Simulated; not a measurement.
# P4F8, a composed functional: a self-consistent calculation at fixed positions

Program: an electronic-structure code (development build), plane waves with its own PAW datasets. The cell is a known structure type with other elements put in, then strained and with its atoms displaced. It was generated, and needn't be a real material.

## Input

Lengths are in Å, energies in eV and positions fractional. Keys for the starting density, mixing and convergence are left out.

```yaml
crystal:
  lattice:
    - [4.695665, 0.097049, 0.001852]
    - [0.106916, 5.15046, -0.058294]
    - [0.003288, -0.093939, 8.304611]
  atoms:
    - { symbol: P, position: [0.222758, 0.005016, 0.126825] }
    - { symbol: P, position: [0.262598, 0.986818, 0.631307] }
    - { symbol: P, position: [0.740285, 0.4926, 0.8744] }
    - { symbol: P, position: [0.758172, 0.507599, 0.361917] }
    - { symbol: F, position: [0.986338, 0.083303, 0.985047] }
    - { symbol: F, position: [0.532017, 0.923741, 0.475442] }
    - { symbol: F, position: [0.478351, 0.413411, 0.013849] }
    - { symbol: F, position: [0.036463, 0.579147, 0.523322] }
    - { symbol: F, position: [0.070515, 0.241256, 0.279788] }
    - { symbol: F, position: [0.433138, 0.745792, 0.780984] }
    - { symbol: F, position: [0.563535, 0.254226, 0.71796] }
    - { symbol: F, position: [0.923759, 0.751762, 0.222772] }
kpoints:
  mp_grid: { grid: [4, 4, 2], shift: [0.0, 0.0, 0.0] }
magnetization:
  spin_polarized: false
scf:
  occupations: { method: fermi_dirac }
  lower_state_search: "off"
hamiltonian:
  pseudopotentials: { kind: paw }
  xc: { exchange: { b88: 0.22, rpw86: 0.78 }, correlation: vwn5 }
basis:
  ecutwfc: 420
```

## Result

- Free energy: -9708.5648 eV per cell, -809.0471 eV per atom (its zero depends on the PAW datasets)
- Energy extrapolated to zero smearing: -9708.4055 eV per cell
- Valence electrons: 76
- k-points at the start of the run: 20
- Spin: not polarised

Electrons near each atom are the smooth valence density's integral over a sphere (radii in Å: P 1.39, F 0.96). The spheres may overlap, only waves up to 11 Å⁻¹ are summed, and the values aren't ionic charges.

| Atom | Electrons |
|---|---|
| P 1 | 5.03 |
| P 2 | 4.34 |
| P 3 | 4.54 |
| P 4 | 4.23 |
| F 5 | 6.76 |
| F 6 | 6.67 |
| F 7 | 6.70 |
| F 8 | 6.64 |
| F 9 | 6.70 |
| F 10 | 6.68 |
| F 11 | 6.66 |
| F 12 | 6.67 |

Long-wave Fourier components of the smooth valence density, as its integral over the cell times exp(-iG·r), in electrons:

| h k l | d, Å | Re | Im |
|---|---|---|---|
| 0 0 1 | 8.303 | 0.23 | -0.16 |
| 0 1 0 | 5.146 | 0.15 | -0.32 |
| 1 0 0 | 4.693 | -0.08 | -0.35 |
| 0 1 -1 | 4.419 | -0.21 | -6.46 |
| 0 1 1 | 4.330 | -0.04 | -8.91 |
| 0 0 2 | 4.152 | 0.32 | 0.19 |
| 1 0 1 | 4.088 | 0.95 | -19.3 |
| 1 0 -1 | 4.083 | -0.59 | 19.3 |
| 1 1 0 | 3.541 | 0.21 | -4.89 |
| 1 -1 0 | 3.398 | 1.16 | -4.82 |
| 1 1 -1 | 3.275 | 19.6 | -11.0 |
| 0 1 -2 | 3.268 | 0.38 | 1.89 |
| 1 1 1 | 3.240 | 18.5 | 8.23 |
| 0 1 2 | 3.196 | -0.20 | -2.99 |

This state isn't known to be the ground state.
